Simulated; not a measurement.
# Ti2O2Br2Cl, PBE +U: a self-consistent calculation at fixed positions

Program: an electronic-structure code (development build), plane waves with its own PAW datasets. The cell is a crystal's, with a point defect. It was generated, and needn't be a real material.

## Input

Lengths are in Å, energies in eV and positions fractional. Keys for the starting density, mixing and convergence are left out.

```yaml
crystal:
  lattice:
    - [3.939031, 0.043014, -0.062778]
    - [0.039607, 3.691463, 0.045596]
    - [-0.141387, 0.111526, 9.175787]
  atoms:
    - { symbol: Ti, position: [0.235823, 0.773377, 0.124292], spin: 1.0 }
    - { symbol: Ti, position: [0.716005, 0.240357, 0.902483], spin: -1.0 }
    - { symbol: O, position: [0.221345, 0.261476, 0.939753], spin: 0.0 }
    - { symbol: O, position: [0.771832, 0.734967, 0.064946], spin: 0.0 }
    - { symbol: Br, position: [0.284296, 0.21816, 0.349402], spin: 0.0 }
    - { symbol: Br, position: [0.806063, 0.790996, 0.674525], spin: 0.0 }
    - { symbol: Cl, position: [0.760452, 0.7731, 0.401469], spin: 0.0 }
kpoints:
  mp_grid: { grid: [5, 5, 2], shift: [0.0, 0.5, 0.5] }
magnetization:
  spin_polarized: true
scf:
  occupations: { method: fermi_dirac }
hamiltonian:
  pseudopotentials: { kind: paw }
  xc: pbe
  hubbard: { projectors: atomic, sites: [{ species: Ti, l: d, u_eff: 2.06 }] }
basis:
  ecutwfc: 420
```

## Result

- Free energy: -12780.1220 eV per cell, -1825.7317 eV per atom (its zero depends on the PAW datasets)
- Energy extrapolated to zero smearing: -12780.0860 eV per cell
- Valence electrons: 57
- k-points at the start of the run: 25
- Spin: collinear
- Total spin moment of the cell: about 0.0 μB

Electrons near each atom are the smooth valence density's integral over a sphere (radii in Å: Ti 1.40, O 0.95, Br 1.40, Cl 1.28). The spheres may overlap, only waves up to 11 Å⁻¹ are summed, and the values aren't ionic charges. The spin moments are the program's own, from other spheres that don't overlap.

| Atom | Electrons | Spin moment, μB |
|---|---|---|
| Ti 1 | 10.81 | 0.69 |
| Ti 2 | 10.82 | -0.70 |
| O 3 | 5.67 | 0.03 |
| O 4 | 5.68 | -0.03 |
| Br 5 | 6.09 | -0.01 |
| Br 6 | 6.10 | 0.02 |
| Cl 7 | 6.24 | 0.01 |

Long-wave Fourier components of the smooth valence density, as its integral over the cell times exp(-iG·r), in electrons:

| h k l | d, Å | Re | Im |
|---|---|---|---|
| 0 0 1 | 9.170 | 15.8 | -4.79 |
| 0 0 2 | 4.585 | 8.01 | 4.74 |
| 1 0 0 | 3.937 | 1.51 | 4.44 |
| 0 1 0 | 3.690 | 3.27 | 4.35 |
| 1 0 -1 | 3.660 | 10.5 | -2.50 |
| 1 0 1 | 3.577 | -9.82 | -2.06 |
| 0 1 1 | 3.453 | 9.41 | -4.41 |
| 0 1 -1 | 3.394 | -11.0 | -3.25 |
| 0 0 3 | 3.057 | 3.32 | -3.04 |
| 1 0 -2 | 3.035 | 6.28 | 5.72 |
| 1 0 2 | 2.941 | -5.89 | -0.46 |
| 0 1 2 | 2.910 | 20.3 | -2.34 |
| 0 1 -2 | 2.840 | -21.4 | -2.00 |
| 1 1 0 | 2.723 | -2.40 | 3.14 |

This state isn't known to be the ground state.
